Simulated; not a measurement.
# La2Mg6, r2SCAN: a self-consistent calculation at fixed positions

Program: an electronic-structure code (development build), plane waves with its own PAW datasets. The cell is disordered. It was generated, and needn't be a real material.

## Input

Lengths are in Å, energies in eV and positions fractional. Keys for the starting density, mixing and convergence are left out.

```yaml
crystal:
  lattice:
    - [6.152122, 0.266709, 0.736487]
    - [1.173838, 6.443581, 0.057542]
    - [-1.471098, -0.698087, 5.73835]
  atoms:
    - { symbol: La, position: [0.533429, 0.715395, 0.457085] }
    - { symbol: La, position: [0.104005, 0.169037, 0.646566] }
    - { symbol: Mg, position: [0.31773, 0.773211, 0.93642] }
    - { symbol: Mg, position: [0.90298, 0.644508, 0.894998] }
    - { symbol: Mg, position: [0.866935, 0.337482, 0.172125] }
    - { symbol: Mg, position: [0.338849, 0.30317, 0.19666] }
    - { symbol: Mg, position: [0.029646, 0.699365, 0.401731] }
    - { symbol: Mg, position: [0.599808, 0.247375, 0.76041] }
kpoints:
  mp_grid: { grid: [3, 3, 3], shift: [0.5, 0.0, 0.5] }
magnetization:
  spin_polarized: false
scf:
  occupations: { method: fermi_dirac, width: 0.1406 }
  lower_state_search: "off"
hamiltonian:
  pseudopotentials: { kind: paw }
  xc: r2scan
basis:
  ecutwfc: 500
```

## Result

- Free energy: -24085.5891 eV per cell, -3010.6986 eV per atom (its zero depends on the PAW datasets)
- Energy extrapolated to zero smearing: -24085.3750 eV per cell
- Valence electrons: 82
- k-points at the start of the run: 14
- Spin: not polarised

Electrons near each atom are the smooth valence density's integral over a sphere (radii in Å: La 1.40, Mg 1.40). The spheres may overlap, only waves up to 11 Å⁻¹ are summed, and the values aren't ionic charges.

| Atom | Electrons |
|---|---|
| La 1 | 8.26 |
| La 2 | 8.23 |
| Mg 3 | 8.85 |
| Mg 4 | 8.87 |
| Mg 5 | 8.97 |
| Mg 6 | 8.85 |
| Mg 7 | 8.97 |
| Mg 8 | 8.85 |

Long-wave Fourier components of the smooth valence density, as its integral over the cell times exp(-iG·r), in electrons:

| h k l | d, Å | Re | Im |
|---|---|---|---|
| 0 1 0 | 6.338 | -12.3 | 0.23 |
| 1 0 0 | 6.014 | 4.97 | -3.65 |
| 0 0 1 | 5.864 | 2.87 | 0.71 |
| 1 1 0 | 4.892 | -1.15 | -2.46 |
| 0 1 -1 | 4.601 | -2.69 | -11.5 |
| 1 0 -1 | 4.440 | 2.67 | 3.54 |
| 1 1 -1 | 4.147 | 0.59 | -5.45 |
| 0 1 1 | 4.058 | -6.03 | 5.24 |
| 1 0 1 | 3.992 | -4.32 | -3.77 |
| 1 -1 0 | 3.975 | -9.03 | -11.8 |
| 1 1 1 | 3.458 | 1.23 | 3.39 |
| 1 -1 1 | 3.303 | -4.43 | -6.96 |
| 1 -1 -1 | 3.277 | -14.6 | -0.89 |
| 0 2 0 | 3.169 | -36.7 | -3.86 |

This state isn't known to be the ground state.
